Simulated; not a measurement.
# Nd2Pd2P2, PBE: a self-consistent calculation at fixed positions

Program: an electronic-structure code (development build), plane waves with its own PAW datasets. The cell matches entry 8103183 of the Crystallography Open Database, at 0.968 times its volume per atom.

## Input

Lengths are in Å, energies in eV and positions fractional. Keys for the starting density, mixing and convergence are left out.

```yaml
crystal:
  lattice:
    - [4.16039752, 0.0, 0.0]
    - [-2.08019876, 3.60300712, 0.0]
    - [0.0, 0.0, 7.5700243]
  atoms:
    - { symbol: Nd, position: [0.0, 0.0, 0.5], spin: 3.0 }
    - { symbol: Nd, position: [0.0, 0.0, 0.0], spin: 3.0 }
    - { symbol: Pd, position: [0.6667, 0.3333, 0.75], spin: 1.0 }
    - { symbol: Pd, position: [0.3334, 0.6667, 0.25], spin: 1.0 }
    - { symbol: P, position: [0.3333, 0.6667, 0.75] }
    - { symbol: P, position: [0.6666, 0.3333, 0.25] }
kpoints:
  mp_grid: { grid: [5, 5, 3], shift: [0.0, 0.0, 0.0] }
magnetization:
  spin_polarized: true
scf:
  occupations: { method: fermi_dirac }
hamiltonian:
  pseudopotentials: { kind: paw }
  xc: pbe
basis:
  ecutwfc: 420
```

## Result

- Free energy: -30126.3500 eV per cell, -5021.0583 eV per atom (its zero depends on the PAW datasets)
- Energy extrapolated to zero smearing: -30126.2799 eV per cell
- Valence electrons: 74
- k-points at the start of the run: 18
- Spin: collinear
- Total spin moment of the cell: about 6.3 μB

Electrons near each atom are the smooth valence density's integral over a sphere (radii in Å: Nd 1.40, Pd 1.40, P 1.39). The spheres may overlap, only waves up to 11 Å⁻¹ are summed, and the values aren't ionic charges. The spin moments are the program's own, from other spheres that don't overlap.

| Atom | Electrons | Spin moment, μB |
|---|---|---|
| Nd 1 | 11.59 | 3.13 |
| Nd 2 | 11.59 | 3.13 |
| Pd 3 | 17.62 | -0.06 |
| Pd 4 | 17.62 | -0.06 |
| P 5 | 4.87 | -0.05 |
| P 6 | 4.87 | -0.05 |

Long-wave Fourier components of the smooth valence density, as its integral over the cell times exp(-iG·r), in electrons:

| h k l | d, Å | Re | Im |
|---|---|---|---|
| 0 0 2 | 3.785 | -15.6 | 0.00 |
| 1 0 0 | 3.603 | 0.31 | 0.00 |
| 1 -1 0 | 3.603 | 0.31 | 0.00 |
| 0 1 0 | 3.603 | 0.32 | 0.00 |
| 1 0 1 | 3.253 | -17.7 | 0.01 |
| 1 0 -1 | 3.253 | 17.7 | -0.01 |
| 1 -1 1 | 3.253 | 17.7 | -0.01 |
| 1 -1 -1 | 3.253 | -17.7 | 0.01 |
| 0 1 1 | 3.253 | 17.7 | 0.00 |
| 0 1 -1 | 3.253 | -17.7 | 0.00 |
| 1 0 2 | 2.610 | 22.3 | 0.00 |
| 1 0 -2 | 2.610 | 22.3 | 0.00 |
| 1 -1 2 | 2.610 | 22.3 | 0.00 |
| 1 -1 -2 | 2.610 | 22.3 | 0.00 |

This state isn't known to be the ground state. An open f shell has many self-consistent states, and a run often ends in a higher one.
